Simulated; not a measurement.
# HfNi, PBE: a self-consistent calculation at fixed positions

Program: an electronic-structure code (development build), plane waves with its own PAW datasets. The cell is a known structure type with other elements put in, at an estimated volume. It was generated, and needn't be a real material.

## Input

Lengths are in Å, energies in eV and positions fractional. Keys for the starting density, mixing and convergence are left out.

```yaml
crystal:
  lattice:
    - [3.201097, 0.0, 0.0]
    - [0.0, 3.201097, 0.0]
    - [0.0, 0.0, 3.201097]
  atoms:
    - { symbol: Hf, position: [0.5, 0.5, 0.5] }
    - { symbol: Ni, position: [0.0, 0.0, 0.0] }
kpoints:
  mp_grid: { grid: [6, 6, 6], shift: [0.5, 0.5, 0.5] }
magnetization:
  spin_polarized: false
scf:
  occupations: { method: cold, width: 0.24 }
  lower_state_search: "off"
hamiltonian:
  pseudopotentials: { kind: paw }
  xc: pbe
basis:
  ecutwfc: 420
```

## Result

- Free energy: -21561.9402 eV per cell, -10780.9701 eV per atom (its zero depends on the PAW datasets)
- Energy extrapolated to zero smearing: -21561.9390 eV per cell
- Valence electrons: 44
- k-points at the start of the run: 10
- Spin: not polarised

Electrons near each atom are the smooth valence density's integral over a sphere (radii in Å: Hf 1.40, Ni 1.38). The spheres may overlap, only waves up to 11 Å⁻¹ are summed, and the values aren't ionic charges.

| Atom | Electrons |
|---|---|
| Hf 1 | 24.00 |
| Ni 2 | 17.76 |

Long-wave Fourier components of the smooth valence density, as the integral over the cell of the density times exp(-iG·r), in electrons:

| h k l | d, Å | Re | Im |
|---|---|---|---|
| 0 0 1 | 3.201 | -4.03 | 0.00 |
| 0 1 0 | 3.201 | -4.03 | 0.00 |
| 1 0 0 | 3.201 | -4.03 | 0.00 |
| 0 1 1 | 2.264 | 25.3 | 0.00 |
| 0 1 -1 | 2.264 | 25.3 | 0.00 |
| 1 0 1 | 2.264 | 25.3 | 0.00 |
| 1 0 -1 | 2.264 | 25.3 | 0.00 |
| 1 1 0 | 2.264 | 25.3 | 0.00 |
| 1 -1 0 | 2.264 | 25.3 | 0.00 |
| 1 1 1 | 1.848 | -1.35 | 0.00 |
| 1 1 -1 | 1.848 | -1.35 | 0.00 |
| 1 -1 1 | 1.848 | -1.35 | 0.00 |
| 1 -1 -1 | 1.848 | -1.35 | 0.00 |
| 0 0 2 | 1.601 | 17.3 | 0.00 |

This state isn't known to be the ground state. Spin polarisation was switched off, and a magnetic state may lie much lower.
